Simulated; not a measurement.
# CrF, LDA: a self-consistent calculation at fixed positions

Program: an electronic-structure code (development build), plane waves with its own PAW datasets. The cell is a known structure type with other elements put in, then strained and with its atoms displaced. It was generated, and needn't be a real material.

## Input

Lengths are in Å, energies in eV and positions fractional. Keys for the starting density, mixing and convergence are left out.

```yaml
crystal:
  lattice:
    - [-0.000204, 2.294969, 2.2955]
    - [2.295462, -0.000651, 2.295947]
    - [2.294292, 2.294244, 0.00052]
  atoms:
    - { symbol: Cr, position: [0.962552, 0.092155, 0.987758] }
    - { symbol: F, position: [0.481467, 0.513487, 0.513215] }
kpoints:
  mp_grid: { grid: [7, 7, 7], shift: [0.0, 0.0, 0.0] }
magnetization:
  spin_polarized: false
scf:
  occupations: { method: fermi_dirac }
  lower_state_search: "off"
hamiltonian:
  pseudopotentials: { kind: paw }
  xc: lda
basis:
  ecutwfc: 420
```

## Result

- Free energy: -4113.2767 eV per cell, -2056.6384 eV per atom (its zero depends on the PAW datasets)
- Energy extrapolated to zero smearing: -4113.1791 eV per cell
- Valence electrons: 21
- k-points at the start of the run: 172
- Spin: not polarised

Electrons near each atom are the smooth valence density's integral over a sphere (radii in Å: Cr 1.40, F 0.96). The spheres may overlap, only waves up to 11 Å⁻¹ are summed, and the values aren't ionic charges.

| Atom | Electrons |
|---|---|
| Cr 1 | 13.03 |
| F 2 | 6.67 |

Long-wave Fourier components of the smooth valence density, as its integral over the cell times exp(-iG·r), in electrons:

| h k l | d, Å | Re | Im |
|---|---|---|---|
| 0 1 0 | 2.651 | 2.21 | -4.30 |
| 1 0 0 | 2.650 | 3.41 | 1.43 |
| 1 1 1 | 2.650 | 3.32 | -2.02 |
| 0 0 1 | 2.649 | 3.61 | 1.08 |
| 1 1 0 | 2.296 | 11.6 | -2.45 |
| 0 1 1 | 2.295 | 11.1 | -4.43 |
| 1 0 1 | 2.295 | 11.7 | 2.50 |
| 1 2 1 | 1.623 | 6.40 | -4.27 |
| 1 -1 0 | 1.623 | 6.48 | 4.35 |
| 2 1 1 | 1.623 | 8.16 | 0.03 |
| 0 1 -1 | 1.623 | 7.09 | -3.15 |
| 1 0 -1 | 1.623 | 8.04 | 1.41 |
| 1 1 2 | 1.622 | 8.04 | -1.38 |
| 1 2 0 | 1.384 | 0.09 | -2.98 |

This state isn't known to be the ground state.
